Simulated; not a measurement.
# Mn2Cr4S8, a composed functional: a self-consistent calculation at fixed positions

Program: an electronic-structure code (development build), plane waves with its own PAW datasets. The cell is strained, with displaced atoms. It was generated, and needn't be a real material.

## Input

Lengths are in Å, energies in eV and positions fractional. Keys for the starting density, mixing and convergence are left out.

```yaml
crystal:
  lattice:
    - [-0.024669, 5.044006, 4.995156]
    - [5.075062, -0.113229, 5.083716]
    - [5.01239, 5.069894, -0.050557]
  atoms:
    - { symbol: Mn, position: [0.949747, 0.997283, 0.984031] }
    - { symbol: Mn, position: [0.20391, 0.267751, 0.248153] }
    - { symbol: Cr, position: [0.598833, 0.618615, 0.629509] }
    - { symbol: Cr, position: [0.13453, 0.624938, 0.612767] }
    - { symbol: Cr, position: [0.613404, 0.645791, 0.12024] }
    - { symbol: Cr, position: [0.655548, 0.107401, 0.638108] }
    - { symbol: S, position: [0.387385, 0.414606, 0.375455] }
    - { symbol: S, position: [0.404071, 0.885116, 0.882848] }
    - { symbol: S, position: [0.381074, 0.397302, 0.863168] }
    - { symbol: S, position: [0.873084, 0.4236, 0.866926] }
    - { symbol: S, position: [0.852943, 0.349121, 0.400984] }
    - { symbol: S, position: [0.869158, 0.86027, 0.840779] }
    - { symbol: S, position: [0.37899, 0.852492, 0.387021] }
    - { symbol: S, position: [0.872542, 0.875175, 0.407227] }
kpoints:
  mp_grid: { grid: [3, 3, 3], shift: [0.0, 0.0, 0.5] }
magnetization:
  spin_polarized: false
scf:
  occupations: { method: fermi_dirac, width: 0.0108 }
  lower_state_search: "off"
hamiltonian:
  pseudopotentials: { kind: paw }
  xc: { exchange: r2scan, correlation: pbe }
basis:
  ecutwfc: 500
```

## Result

- Free energy: -28582.4098 eV per cell, -2041.6007 eV per atom (its zero depends on the PAW datasets)
- Energy extrapolated to zero smearing: -28582.4053 eV per cell
- Valence electrons: 134
- k-points at the start of the run: 14
- Spin: not polarised

Electrons near each atom are the smooth valence density's integral over a sphere (radii in Å: Mn 1.40, Cr 1.40, S 1.32). The spheres may overlap, only waves up to 11 Å⁻¹ are summed, and the values aren't ionic charges.

| Atom | Electrons |
|---|---|
| Mn 1 | 14.22 |
| Mn 2 | 14.52 |
| Cr 3 | 13.20 |
| Cr 4 | 13.51 |
| Cr 5 | 13.44 |
| Cr 6 | 13.60 |
| S 7 | 5.41 |
| S 8 | 5.37 |
| S 9 | 5.49 |
| S 10 | 5.38 |
| S 11 | 5.65 |
| S 12 | 5.80 |
| S 13 | 5.45 |
| S 14 | 5.39 |

Long-wave Fourier components of the smooth valence density, as the integral over the cell of the density times exp(-iG·r), in electrons:

| h k l | d, Å | Re | Im |
|---|---|---|---|
| 0 1 0 | 5.965 | -5.93 | 8.82 |
| 0 0 1 | 5.868 | -5.90 | 8.45 |
| 1 0 0 | 5.828 | -3.34 | 9.32 |
| 1 1 1 | 5.791 | -16.0 | -0.55 |
| 1 0 1 | 5.112 | -6.03 | 1.90 |
| 1 1 0 | 5.063 | 3.95 | 2.32 |
| 0 1 1 | 5.055 | 0.07 | 2.65 |
| 0 1 -1 | 3.647 | 23.1 | -2.46 |
| 1 -1 0 | 3.625 | 21.7 | 15.8 |
| 1 2 1 | 3.590 | 22.5 | 2.63 |
| 1 0 -1 | 3.565 | 22.0 | 5.62 |
| 1 1 2 | 3.564 | 21.2 | 3.59 |
| 2 1 1 | 3.549 | 19.1 | 5.71 |
| 1 -1 1 | 3.117 | 26.1 | -20.5 |

This state isn't known to be the ground state. Spin polarisation was switched off, and a magnetic state may lie much lower.
